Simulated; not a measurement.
# Cr4Cl6, PBEsol: a self-consistent calculation at fixed positions

Program: an electronic-structure code (development build), plane waves with its own PAW datasets. The cell is a known structure type with other elements put in, at an estimated volume. It was generated, and needn't be a real material.

## Input

Lengths are in Å, energies in eV and positions fractional. Keys for the starting density, mixing and convergence are left out.

```yaml
crystal:
  lattice:
    - [3.09542686, 5.36143169, 0.0]
    - [-3.09542686, 5.36143169, 0.0]
    - [-3.09542686, 1.78713984, 5.7036228]
  symmetry: { detect: false, time_reversal: true }
  atoms:
    - { symbol: Cr, position: [0.3458, 0.3084, 0.0374], spin: 3.0 }
    - { symbol: Cr, position: [0.1542, 0.6916, 0.4626], spin: 3.0 }
    - { symbol: Cr, position: [0.6542, 0.6916, 0.9626], spin: 3.0 }
    - { symbol: Cr, position: [0.8458, 0.3084, 0.5374], spin: -3.0 }
    - { symbol: Cl, position: [0.5646, 0.1854, 0.75] }
    - { symbol: Cl, position: [0.25, 0.8146, 0.75] }
    - { symbol: Cl, position: [0.9354, 0.5, 0.75] }
    - { symbol: Cl, position: [0.4354, 0.8146, 0.25] }
    - { symbol: Cl, position: [0.75, 0.1854, 0.25] }
    - { symbol: Cl, position: [0.0646, 0.5, 0.25] }
kpoints:
  mp_grid: { grid: [4, 4, 3], shift: [0.0, 0.5, 0.5] }
magnetization:
  spin_polarized: true
scf:
  occupations: { method: fermi_dirac, width: 0.0812 }
  lower_state_search: standard
hamiltonian:
  pseudopotentials: { kind: paw }
  xc: pbesol
total_charge: 1
basis:
  ecutwfc: 420
```

## Result

- Free energy: -19776.0680 eV per cell, -1977.6068 eV per atom (its zero depends on the PAW datasets)
- Energy extrapolated to zero smearing: -19775.9947 eV per cell
- Valence electrons: 97
- k-points at the start of the run: 24
- Spin: collinear
- Total spin moment of the cell: about 0.0 μB

Electrons near each atom are the smooth valence density's integral over a sphere (radii in Å: Cr 1.40, Cl 1.28). The spheres may overlap, only waves up to 11 Å⁻¹ are summed, and the values aren't ionic charges. The spin moments are the program's own, from other spheres that don't overlap.

| Atom | Electrons | Spin moment, μB |
|---|---|---|
| Cr 1 | 13.05 | -3.46 |
| Cr 2 | 13.05 | 3.46 |
| Cr 3 | 13.05 | 3.46 |
| Cr 4 | 13.05 | -3.46 |
| Cl 5 | 6.27 | 0.00 |
| Cl 6 | 6.27 | 0.00 |
| Cl 7 | 6.27 | 0.00 |
| Cl 8 | 6.27 | 0.00 |
| Cl 9 | 6.27 | 0.00 |
| Cl 10 | 6.27 | 0.00 |

Long-wave Fourier components of the smooth valence density, as its integral over the cell times exp(-iG·r), in electrons:

| h k l | d, Å | Re | Im |
|---|---|---|---|
| 1 0 -1 | 4.543 | -18.5 | 0.00 |
| 0 1 0 | 4.543 | -18.5 | 0.00 |
| 1 1 1 | 4.543 | -18.5 | 0.00 |
| 1 1 -1 | 3.344 | -27.8 | 0.00 |
| 0 1 2 | 3.344 | -27.8 | 0.00 |
| 1 0 1 | 3.344 | -27.8 | 0.00 |
| 1 -1 -1 | 3.095 | 27.5 | 0.00 |
| 1 2 1 | 3.095 | 27.5 | 0.00 |
| 2 1 0 | 3.095 | 27.5 | 0.00 |
| 0 0 2 | 2.852 | 13.1 | 0.00 |
| 1 -1 0 | 2.721 | -15.3 | 0.00 |
| 1 -1 -2 | 2.721 | 15.3 | 0.00 |
| 1 2 0 | 2.721 | 15.3 | 0.00 |
| 2 1 -1 | 2.721 | -15.3 | 0.00 |

This state isn't known to be the ground state.
